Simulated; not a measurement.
# SbNiF6, PBE: a self-consistent calculation at fixed positions

Program: an electronic-structure code (development build), plane waves with its own PAW datasets. The cell is a known structure type with other elements put in, then strained and with its atoms displaced. It was generated, and needn't be a real material.

## Input

Lengths are in Å, energies in eV and positions fractional. Keys for the starting density, mixing and convergence are left out.

```yaml
crystal:
  lattice:
    - [2.60479, 4.509574, -0.00338]
    - [-2.606078, 4.510318, -0.000717]
    - [-0.001956, -3.008746, 4.674566]
  atoms:
    - { symbol: Sb, position: [0.494771, 0.493366, 0.499811] }
    - { symbol: Ni, position: [0.981388, 4.8e-05, 7.0e-05] }
    - { symbol: F, position: [0.246471, 0.629235, 0.746034] }
    - { symbol: F, position: [0.924678, 0.249664, 0.774371] }
    - { symbol: F, position: [0.629701, 0.90165, 0.740365] }
    - { symbol: F, position: [0.769655, 0.373304, 0.246414] }
    - { symbol: F, position: [0.100897, 0.768266, 0.243735] }
    - { symbol: F, position: [0.375557, 0.085059, 0.246485] }
kpoints:
  mp_grid: { grid: [4, 4, 4], shift: [0.5, 0.5, 0.0] }
magnetization:
  spin_polarized: false
scf:
  occupations: { method: fermi_dirac }
  lower_state_search: "off"
hamiltonian:
  pseudopotentials: { kind: paw }
  xc: pbe
basis:
  ecutwfc: 420
```

## Result

- Free energy: -17172.8238 eV per cell, -2146.6030 eV per atom (its zero depends on the PAW datasets)
- Energy extrapolated to zero smearing: -17172.7440 eV per cell
- Valence electrons: 75
- k-points at the start of the run: 32
- Spin: not polarised

Electrons near each atom are the smooth valence density's integral over a sphere (radii in Å: Sb 1.40, Ni 1.38, F 0.96). The spheres may overlap, only waves up to 11 Å⁻¹ are summed, and the values aren't ionic charges.

| Atom | Electrons |
|---|---|
| Sb 1 | 13.03 |
| Ni 2 | 17.95 |
| F 3 | 6.72 |
| F 4 | 6.66 |
| F 5 | 6.70 |
| F 6 | 6.69 |
| F 7 | 6.70 |
| F 8 | 6.68 |

Long-wave Fourier components of the smooth valence density, as its integral over the cell times exp(-iG·r), in electrons:

| h k l | d, Å | Re | Im |
|---|---|---|---|
| 0 0 1 | 4.673 | 5.20 | -0.12 |
| 0 1 0 | 4.296 | 6.89 | -0.02 |
| 1 1 -1 | 4.294 | 7.04 | 0.94 |
| 1 0 0 | 4.293 | 7.04 | 0.69 |
| 1 0 -1 | 3.796 | 28.7 | 2.23 |
| 0 1 -1 | 3.794 | 27.8 | 0.12 |
| 1 1 0 | 3.791 | 27.7 | 0.72 |
| 1 1 -2 | 2.769 | 16.5 | 2.44 |
| 0 1 1 | 2.769 | 18.1 | -1.43 |
| 1 0 1 | 2.766 | 19.5 | 1.97 |
| 1 -1 0 | 2.605 | 5.83 | 1.95 |
| 1 2 -1 | 2.604 | 9.66 | 3.24 |
| 2 1 -1 | 2.604 | 2.18 | 5.30 |
| 1 0 -2 | 2.383 | 3.33 | 0.43 |

This state isn't known to be the ground state.
